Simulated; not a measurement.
# SeH2, a composed functional: a self-consistent calculation at fixed positions

Program: an electronic-structure code (development build), plane waves with its own PAW datasets. The cell is strained, with displaced atoms. It was generated, and needn't be a real material.

## Input

Lengths are in Å, energies in eV and positions fractional. Keys for the starting density, mixing and convergence are left out.

```yaml
crystal:
  lattice:
    - [0.00843, 3.083704, 3.08724]
    - [3.075219, 0.00759, 3.088081]
    - [3.071059, 3.080384, 0.01175]
  atoms:
    - { symbol: Se, position: [0.006255, 0.026649, 0.979481] }
    - { symbol: H, position: [0.26395, 0.210573, 0.284476] }
    - { symbol: H, position: [0.782441, 0.68481, 0.753985] }
kpoints:
  mp_grid: { grid: [3, 3, 3], shift: [0, 0, 0] }
magnetization:
  spin_polarized: false
scf:
  occupations: { method: fermi_dirac }
hamiltonian:
  pseudopotentials: { kind: paw }
  xc:
    exchange: pbe
    correlation: pbe
    exx: { coeff: 0.393, omega: 0.313 }
basis:
  ecutwfc: 420
```

## Result

The hybrid ran on the mesh above. Its free energy and density were then corrected to a 5×5×5 mesh, by adding the change that a PBE run showed between the two meshes.

- Free energy: -5498.1724 eV per cell, -1832.7241 eV per atom (its zero depends on the PAW datasets)
- Valence electrons: 18
- k-points at the start of the run: 14
- Spin: not polarised

Electrons near each atom are the smooth valence density's integral over a sphere (radii in Å: Se 1.40, H 0.66). The spheres may overlap, only waves up to 11 Å⁻¹ are summed, and the values aren't ionic charges.

| Atom | Electrons |
|---|---|
| Se 1 | 14.52 |
| H 2 | 0.36 |
| H 3 | 0.38 |

Long-wave Fourier components of the smooth valence density, as the integral over the cell of the density times exp(-iG·r), in electrons:

| h k l | d, Å | Re | Im |
|---|---|---|---|
| 1 1 1 | 3.563 | 11.9 | -0.93 |
| 0 1 0 | 3.551 | 11.6 | -2.06 |
| 1 0 0 | 3.550 | 11.9 | -0.46 |
| 0 0 1 | 3.545 | 11.6 | 1.59 |
| 1 1 0 | 3.082 | 9.67 | -2.54 |
| 1 0 1 | 3.078 | 9.88 | 1.36 |
| 0 1 1 | 3.069 | 9.93 | -0.68 |
| 2 1 1 | 2.182 | 8.86 | -1.02 |
| 1 2 1 | 2.179 | 8.72 | -1.71 |
| 1 1 2 | 2.175 | 8.94 | 0.34 |
| 0 1 -1 | 2.174 | 8.62 | -2.07 |
| 1 -1 0 | 2.172 | 8.86 | 0.69 |
| 1 0 -1 | 2.170 | 8.83 | -1.36 |
| 2 2 1 | 1.862 | 6.78 | -2.02 |

This state isn't known to be the ground state.
